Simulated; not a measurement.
# ClCs, r2SCAN: a self-consistent calculation at fixed positions

Program: an electronic-structure code (development build), plane waves with its own PAW datasets. The cell is a known structure type with other elements put in, at an estimated volume. It was generated, and needn't be a real material.

## Input

Lengths are in Å, energies in eV and positions fractional. Keys for the starting density, mixing and convergence are left out.

```yaml
crystal:
  lattice:
    - [0.0, 3.281609, 3.281609]
    - [3.281609, 0.0, 3.281609]
    - [3.281609, 3.281609, 0.0]
  atoms:
    - { symbol: Cl, position: [0.5, 0.5, 0.5] }
    - { symbol: Cs, position: [0.0, 0.0, 0.0] }
kpoints:
  mp_grid: { grid: [5, 5, 5], shift: [0.0, 0.0, 0.0] }
magnetization:
  spin_polarized: false
scf:
  occupations: { method: fermi_dirac }
  lower_state_search: "off"
hamiltonian:
  pseudopotentials: { kind: paw }
  xc: r2scan
basis:
  ecutwfc: 500
```

## Result

- Free energy: -6773.7483 eV per cell, -3386.8742 eV per atom (its zero depends on the PAW datasets)
- Energy extrapolated to zero smearing: -6773.7483 eV per cell
- Valence electrons: 16
- k-points at the start of the run: 10
- Spin: not polarised

Electrons near each atom are the smooth valence density's integral over a sphere (radii in Å: Cl 1.28, Cs 1.40). The spheres may overlap, only waves up to 11 Å⁻¹ are summed, and the values aren't ionic charges.

| Atom | Electrons |
|---|---|
| Cl 1 | 6.27 |
| Cs 2 | 6.72 |

Long-wave Fourier components of the smooth valence density, as its integral over the cell times exp(-iG·r), in electrons:

| h k l | d, Å | Re | Im |
|---|---|---|---|
| 0 0 1 | 3.789 | -0.30 | 0.00 |
| 0 1 0 | 3.789 | -0.30 | 0.00 |
| 1 0 0 | 3.789 | -0.30 | 0.00 |
| 1 1 1 | 3.789 | -0.30 | 0.00 |
| 0 1 1 | 3.282 | 7.62 | 0.00 |
| 1 0 1 | 3.282 | 7.62 | 0.00 |
| 1 1 0 | 3.282 | 7.62 | 0.00 |
| 1 2 1 | 2.320 | 3.54 | 0.00 |
| 2 1 1 | 2.320 | 3.54 | 0.00 |
| 0 1 -1 | 2.320 | 3.54 | 0.00 |
| 1 0 -1 | 2.320 | 3.54 | 0.00 |
| 1 1 2 | 2.320 | 3.54 | 0.00 |
| 1 -1 0 | 2.320 | 3.54 | 0.00 |
| 0 1 2 | 1.979 | -0.73 | 0.00 |

This state isn't known to be the ground state.
